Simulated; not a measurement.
# Er2Si2, PBE: a self-consistent calculation at fixed positions

Program: an electronic-structure code (development build), plane waves with its own PAW datasets. The cell matches entry 2310466 of the Crystallography Open Database, at 1.002 times its volume per atom.

## Input

Lengths are in Å, energies in eV and positions fractional. Keys for the starting density, mixing and convergence are left out.

```yaml
crystal:
  lattice:
    - [2.09673237, 5.17927925, 0.0]
    - [2.09673237, -5.17927925, 0.0]
    - [0.0, 0.0, -3.78312571]
  atoms:
    - { symbol: Er, position: [0.1401, 0.8599, 0.75], spin: 3.0 }
    - { symbol: Er, position: [0.8599, 0.1401, 0.25], spin: 3.0 }
    - { symbol: Si, position: [0.4326, 0.5674, 0.75] }
    - { symbol: Si, position: [0.5674, 0.4326, 0.25] }
kpoints:
  mp_grid: { grid: [5, 5, 5], shift: [0.5, 0.5, 0.0] }
magnetization:
  spin_polarized: true
scf:
  occupations: { method: fermi_dirac }
hamiltonian:
  pseudopotentials: { kind: paw }
  xc: pbe
basis:
  ecutwfc: 420
```

## Result

- Free energy: -25448.9260 eV per cell, -6362.2315 eV per atom (its zero depends on the PAW datasets)
- Energy extrapolated to zero smearing: -25448.7847 eV per cell
- Valence electrons: 52
- k-points at the start of the run: 63 (the crystal's symmetry wasn't imposed)
- Spin: collinear
- Total spin moment of the cell: about 5.2 μB

Electrons near each atom are the smooth valence density's integral over a sphere (radii in Å: Er 1.40, Si 1.40). The spheres may overlap, only waves up to 11 Å⁻¹ are summed, and the values aren't ionic charges. The spin moments are the program's own, from other spheres that don't overlap.

| Atom | Electrons | Spin moment, μB |
|---|---|---|
| Er 1 | 20.02 | 2.59 |
| Er 2 | 20.02 | 2.59 |
| Si 3 | 3.63 | -0.01 |
| Si 4 | 3.63 | -0.01 |

Long-wave Fourier components of the smooth valence density, as its integral over the cell times exp(-iG·r), in electrons:

| h k l | d, Å | Re | Im |
|---|---|---|---|
| 1 -1 0 | 5.179 | -3.45 | 0.00 |
| 0 1 0 | 3.887 | 17.8 | 0.00 |
| 1 0 0 | 3.887 | 17.8 | 0.00 |
| 1 -1 1 | 3.055 | 26.9 | 0.00 |
| 1 -1 -1 | 3.055 | -26.9 | 0.00 |
| 0 1 1 | 2.711 | -21.4 | 0.00 |
| 0 1 -1 | 2.711 | 21.4 | 0.00 |
| 1 0 1 | 2.711 | 21.4 | 0.00 |
| 1 0 -1 | 2.711 | -21.4 | 0.00 |
| 1 -2 0 | 2.666 | -23.7 | 0.00 |
| 2 -1 0 | 2.666 | -23.7 | 0.00 |
| 2 -2 0 | 2.590 | -24.5 | 0.00 |
| 1 -2 1 | 2.179 | 11.0 | 0.00 |
| 1 -2 -1 | 2.179 | -11.0 | 0.00 |

This state isn't known to be the ground state. An open f shell has many self-consistent states, and a run often ends in a higher one.
